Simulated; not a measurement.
# Sn2As4Zn2Sb, PBE: a self-consistent calculation at fixed positions

Program: an electronic-structure code (development build), plane waves with its own PAW datasets. The cell is a crystal's, with a point defect. It was generated, and needn't be a real material.

## Input

Lengths are in Å, energies in eV and positions fractional. Keys for the starting density, mixing and convergence are left out.

```yaml
crystal:
  lattice:
    - [0.062042, 6.116025, 0.042566]
    - [6.339524, 0.062042, -0.122876]
    - [3.323659, 3.046468, -6.236214]
  atoms:
    - { symbol: Sn, position: [0.487379, 0.452178, 0.008197] }
    - { symbol: Sn, position: [0.229684, 0.719169, 0.549431] }
    - { symbol: As, position: [0.360037, 0.369239, 0.742577] }
    - { symbol: As, position: [0.662794, 0.136629, 0.22105] }
    - { symbol: As, position: [0.887636, 0.866291, 0.708313] }
    - { symbol: As, position: [0.127805, 0.613643, 0.226305] }
    - { symbol: Zn, position: [0.009833, 0.983173, 0.000705] }
    - { symbol: Zn, position: [0.709816, 0.198022, 0.522617] }
    - { symbol: Sb, position: [0.919566, 0.496598, 0.124429] }
kpoints:
  mp_grid: { grid: [3, 3, 3], shift: [0.0, 0.0, 0.0] }
magnetization:
  spin_polarized: false
scf:
  occupations: { method: fermi_dirac }
  lower_state_search: "off"
hamiltonian:
  pseudopotentials: { kind: paw }
  xc: pbe
basis:
  ecutwfc: 420
```

## Result

- Free energy: -44588.8359 eV per cell, -4954.3151 eV per atom (its zero depends on the PAW datasets)
- Energy extrapolated to zero smearing: -44588.7734 eV per cell
- Valence electrons: 127
- k-points at the start of the run: 14
- Spin: not polarised

Electrons near each atom are the smooth valence density's integral over a sphere (radii in Å: Sn 1.40, As 1.40, Zn 1.40, Sb 1.40). The spheres may overlap, only waves up to 11 Å⁻¹ are summed, and the values aren't ionic charges.

| Atom | Electrons |
|---|---|
| Sn 1 | 12.31 |
| Sn 2 | 12.42 |
| As 3 | 14.14 |
| As 4 | 14.24 |
| As 5 | 14.12 |
| As 6 | 14.63 |
| Zn 7 | 11.14 |
| Zn 8 | 11.26 |
| Sb 9 | 13.83 |

Long-wave Fourier components of the smooth valence density, as its integral over the cell times exp(-iG·r), in electrons:

| h k l | d, Å | Re | Im |
|---|---|---|---|
| 0 0 1 | 6.192 | 10.1 | -4.66 |
| 0 1 1 | 5.732 | -16.1 | 4.04 |
| 0 1 0 | 5.552 | -13.4 | -2.36 |
| 1 0 0 | 5.514 | 12.7 | 3.44 |
| 1 0 1 | 5.452 | 15.7 | -5.60 |
| 1 1 1 | 4.445 | -10.6 | -1.85 |
| 1 -1 0 | 4.356 | -10.2 | -5.61 |
| 1 1 2 | 3.641 | 43.2 | -31.1 |
| 1 -1 -1 | 3.627 | 22.9 | -53.0 |
| 1 1 0 | 3.582 | 27.2 | 50.6 |
| 0 1 2 | 3.523 | 8.85 | 7.10 |
| 1 -1 1 | 3.501 | 22.2 | 37.7 |
| 1 0 -1 | 3.444 | -2.24 | 7.48 |
| 1 0 2 | 3.399 | 2.42 | -10.6 |

This state isn't known to be the ground state.
